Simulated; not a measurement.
# Sb2Pt4Se8Br2, r2SCAN: a self-consistent calculation at fixed positions

Program: an electronic-structure code (development build), plane waves with its own PAW datasets. The cell is a known structure type with other elements put in, at an estimated volume. It was generated, and needn't be a real material.

## Input

Lengths are in Å, energies in eV and positions fractional. Keys for the starting density, mixing and convergence are left out.

```yaml
crystal:
  lattice:
    - [0.0, 3.884854, 0.0]
    - [9.835837, -1.942427, 0.0]
    - [-4.508508, 1.942427, -9.956283]
  atoms:
    - { symbol: Sb, position: [0.8375, 0.1126, 0.4376] }
    - { symbol: Sb, position: [0.1625, 0.8874, 0.5624] }
    - { symbol: Pt, position: [0.20117, 0.30474, 0.9024] }
    - { symbol: Pt, position: [0.79883, 0.69526, 0.0976] }
    - { symbol: Pt, position: [0.5478, 0.3252, 0.2296] }
    - { symbol: Pt, position: [0.4522, 0.6748, 0.7704] }
    - { symbol: Se, position: [0.2851, 0.9169, 0.3467] }
    - { symbol: Se, position: [0.7149, 0.0831, 0.6533] }
    - { symbol: Se, position: [0.5941, 0.1646, 0.9764] }
    - { symbol: Se, position: [0.4059, 0.8354, 0.0236] }
    - { symbol: Se, position: [0.1784, 0.5019, 0.1451] }
    - { symbol: Se, position: [0.8216, 0.4981, 0.8549] }
    - { symbol: Se, position: [0.9592, 0.1366, 0.2182] }
    - { symbol: Se, position: [0.0408, 0.8634, 0.7818] }
    - { symbol: Br, position: [0.3964, 0.3278, 0.535] }
    - { symbol: Br, position: [0.6036, 0.6722, 0.465] }
kpoints:
  mp_grid: { grid: [5, 2, 2], shift: [0.0, 0.5, 0.5] }
magnetization:
  spin_polarized: false
scf:
  occupations: { method: fermi_dirac }
  lower_state_search: "off"
hamiltonian:
  pseudopotentials: { kind: paw }
  xc: r2scan
basis:
  ecutwfc: 500
```

## Result

- Free energy: -112553.1527 eV per cell, -7034.5720 eV per atom (its zero depends on the PAW datasets)
- Energy extrapolated to zero smearing: -112552.9712 eV per cell
- Valence electrons: 244
- k-points at the start of the run: 10
- Spin: not polarised

Electrons near each atom are the smooth valence density's integral over a sphere (radii in Å: Sb 1.40, Pt 1.40, Se 1.40, Br 1.40). The spheres may overlap, only waves up to 11 Å⁻¹ are summed, and the values aren't ionic charges.

| Atom | Electrons |
|---|---|
| Sb 1 | 13.24 |
| Sb 2 | 13.24 |
| Pt 3 | 16.71 |
| Pt 4 | 16.71 |
| Pt 5 | 16.72 |
| Pt 6 | 16.72 |
| Se 7 | 15.21 |
| Se 8 | 15.21 |
| Se 9 | 14.81 |
| Se 10 | 14.81 |
| Se 11 | 14.79 |
| Se 12 | 14.79 |
| Se 13 | 14.99 |
| Se 14 | 14.99 |
| Br 15 | 6.10 |
| Br 16 | 6.10 |

Long-wave Fourier components of the smooth valence density, as its integral over the cell times exp(-iG·r), in electrons:

| h k l | d, Å | Re | Im |
|---|---|---|---|
| 0 0 1 | 9.956 | 31.6 | 0.00 |
| 0 1 0 | 8.960 | 19.6 | 0.00 |
| 0 1 -1 | 8.672 | -17.2 | 0.00 |
| 0 1 1 | 5.608 | -56.2 | 0.00 |
| 0 1 -2 | 5.399 | 0.57 | 0.00 |
| 0 0 2 | 4.978 | -8.05 | 0.00 |
| 0 2 -1 | 4.914 | -21.5 | 0.00 |
| 0 2 0 | 4.480 | -16.9 | 0.00 |
| 0 2 -2 | 4.336 | 4.19 | 0.00 |
| 1 0 0 | 3.791 | -3.67 | 0.00 |
| 1 -1 1 | 3.791 | -3.66 | 0.00 |
| 0 1 2 | 3.745 | 23.2 | 0.00 |
| 1 0 1 | 3.671 | -10.1 | 0.00 |
| 1 -1 0 | 3.671 | -10.1 | 0.00 |

This state isn't known to be the ground state.
